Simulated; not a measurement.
# N2F5H6Ga2, PBE: a self-consistent calculation at fixed positions

Program: an electronic-structure code (development build), plane waves with its own PAW datasets. The cell is a crystal's, with a point defect. It was generated, and needn't be a real material.

## Input

Lengths are in Å, energies in eV and positions fractional. Keys for the starting density, mixing and convergence are left out.

```yaml
crystal:
  lattice:
    - [-5.363772, -0.117337, 0.024637]
    - [-0.117337, -5.439305, 0.121836]
    - [0.036352, 2.609293, 5.107541]
  atoms:
    - { symbol: "N", position: [0.756706, 0.34699, 0.172121] }
    - { symbol: "N", position: [0.206015, 0.84866, 0.19193] }
    - { symbol: F, position: [0.73337, 0.956843, 0.423972] }
    - { symbol: F, position: [0.287694, 0.468329, 0.429731] }
    - { symbol: F, position: [0.500693, 0.914933, 0.792785] }
    - { symbol: H, position: [0.728067, 0.55582, 0.28233] }
    - { symbol: H, position: [0.282549, 0.731791, 0.272054] }
    - { symbol: H, position: [0.281925, 0.053351, 0.278407] }
    - { symbol: H, position: [0.701785, 0.223673, 0.255911] }
    - { symbol: Ga, position: [0.770316, 0.159938, 0.814764] }
    - { symbol: Ga, position: [0.241836, 0.639792, 0.795167] }
    - { symbol: H, position: [0.93483, 0.374047, 0.249961] }
    - { symbol: H, position: [0.065821, 0.864972, 0.241275] }
    - { symbol: F, position: [0.000455, 0.372445, 0.760627] }
    - { symbol: F, position: [0.991737, 0.902315, 0.769295] }
kpoints:
  mp_grid: { grid: [4, 4, 4], shift: [0.5, 0.0, 0.5] }
magnetization:
  spin_polarized: false
scf:
  occupations: { method: fermi_dirac }
  lower_state_search: "off"
hamiltonian:
  pseudopotentials: { kind: paw }
  xc: pbe
basis:
  ecutwfc: 420
```

## Result

- Free energy: -12473.4040 eV per cell, -831.5603 eV per atom (its zero depends on the PAW datasets)
- Energy extrapolated to zero smearing: -12473.3719 eV per cell
- Valence electrons: 77
- k-points at the start of the run: 32
- Spin: not polarised

Electrons near each atom are the smooth valence density's integral over a sphere (radii in Å: N 1.02, F 0.96, H 0.66, Ga 1.40). The spheres may overlap, only waves up to 11 Å⁻¹ are summed, and the values aren't ionic charges.

| Atom | Electrons |
|---|---|
| N 1 | 5.55 |
| N 2 | 5.69 |
| F 3 | 6.68 |
| F 4 | 6.69 |
| F 5 | 6.71 |
| H 6 | 0.90 |
| H 7 | 0.97 |
| H 8 | 0.80 |
| H 9 | 0.91 |
| Ga 10 | 13.39 |
| Ga 11 | 12.47 |
| H 12 | 0.92 |
| H 13 | 1.51 |
| F 14 | 6.77 |
| F 15 | 6.83 |

Long-wave Fourier components of the smooth valence density, as its integral over the cell times exp(-iG·r), in electrons:

| h k l | d, Å | Re | Im |
|---|---|---|---|
| 1 0 0 | 5.360 | 8.31 | 0.52 |
| 0 0 1 | 5.165 | 1.96 | 21.5 |
| 0 1 0 | 4.896 | 5.22 | 2.09 |
| 0 1 -1 | 4.724 | 3.42 | -5.47 |
| 1 0 1 | 3.733 | 2.89 | 8.38 |
| 1 0 -1 | 3.705 | 2.25 | -5.15 |
| 1 1 0 | 3.694 | 17.6 | 13.8 |
| 1 1 -1 | 3.605 | 15.0 | -12.9 |
| 1 -1 0 | 3.541 | -22.7 | 20.8 |
| 1 -1 1 | 3.485 | -27.8 | -20.4 |
| 0 1 1 | 2.967 | 0.64 | 2.86 |
| 0 1 -2 | 2.853 | -3.01 | -6.18 |
| 0 2 -1 | 2.716 | -18.9 | -2.10 |
| 2 0 0 | 2.680 | -17.8 | 1.57 |

This state isn't known to be the ground state.
